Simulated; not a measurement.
# Ru2In2Gd2, r2SCAN: a self-consistent calculation at fixed positions

Program: an electronic-structure code (development build), plane waves with its own PAW datasets. The cell is a known structure type with other elements put in, at an estimated volume. It was generated, and needn't be a real material.

## Input

Lengths are in Å, energies in eV and positions fractional. Keys for the starting density, mixing and convergence are left out.

```yaml
crystal:
  lattice:
    - [4.414815, 0.0, 0.0]
    - [0.0, 4.414815, 0.0]
    - [0.0, 0.0, 6.967642]
  atoms:
    - { symbol: Ru, position: [0.75, 0.25, 0.0] }
    - { symbol: Ru, position: [0.25, 0.75, 0.0] }
    - { symbol: In, position: [0.25, 0.25, 0.175] }
    - { symbol: In, position: [0.75, 0.75, 0.825] }
    - { symbol: Gd, position: [0.25, 0.25, 0.679] }
    - { symbol: Gd, position: [0.75, 0.75, 0.321] }
kpoints:
  mp_grid: { grid: [4, 4, 3], shift: [0.5, 0.5, 0.0] }
magnetization:
  spin_polarized: false
scf:
  occupations: { method: fermi_dirac }
  lower_state_search: standard
hamiltonian:
  pseudopotentials: { kind: paw }
  xc: r2scan
basis:
  ecutwfc: 500
```

## Result

- Free energy: -41682.2958 eV per cell, -6947.0493 eV per atom (its zero depends on the PAW datasets)
- Energy extrapolated to zero smearing: -41682.1131 eV per cell
- Valence electrons: 94
- k-points at the start of the run: 24 (the crystal's symmetry wasn't imposed)
- Spin: not polarised

Electrons near each atom are the smooth valence density's integral over a sphere (radii in Å: Ru 1.40, In 1.40, Gd 1.40). The spheres may overlap, only waves up to 11 Å⁻¹ are summed, and the values aren't ionic charges.

| Atom | Electrons |
|---|---|
| Ru 1 | 15.39 |
| Ru 2 | 15.39 |
| In 3 | 12.01 |
| In 4 | 12.01 |
| Gd 5 | 15.81 |
| Gd 6 | 15.81 |

Long-wave Fourier components of the smooth valence density, as its integral over the cell times exp(-iG·r), in electrons:

| h k l | d, Å | Re | Im |
|---|---|---|---|
| 0 0 1 | 6.968 | 26.0 | 0.00 |
| 0 1 1 | 3.729 | 6.27 | 0.00 |
| 0 1 -1 | 3.729 | -6.27 | 0.00 |
| 1 0 1 | 3.729 | 6.27 | 0.00 |
| 1 0 -1 | 3.729 | -6.27 | 0.00 |
| 0 0 2 | 3.484 | -3.19 | 0.00 |
| 1 1 0 | 3.122 | -17.3 | 0.00 |
| 1 -1 0 | 3.122 | 17.3 | 0.00 |
| 1 1 1 | 2.849 | 20.7 | 0.00 |
| 1 1 -1 | 2.849 | 20.7 | 0.00 |
| 1 -1 1 | 2.849 | -20.6 | 0.00 |
| 1 -1 -1 | 2.849 | -20.6 | 0.00 |
| 0 1 2 | 2.735 | -26.2 | 0.00 |
| 0 1 -2 | 2.735 | 26.2 | 0.00 |

This state isn't known to be the ground state.
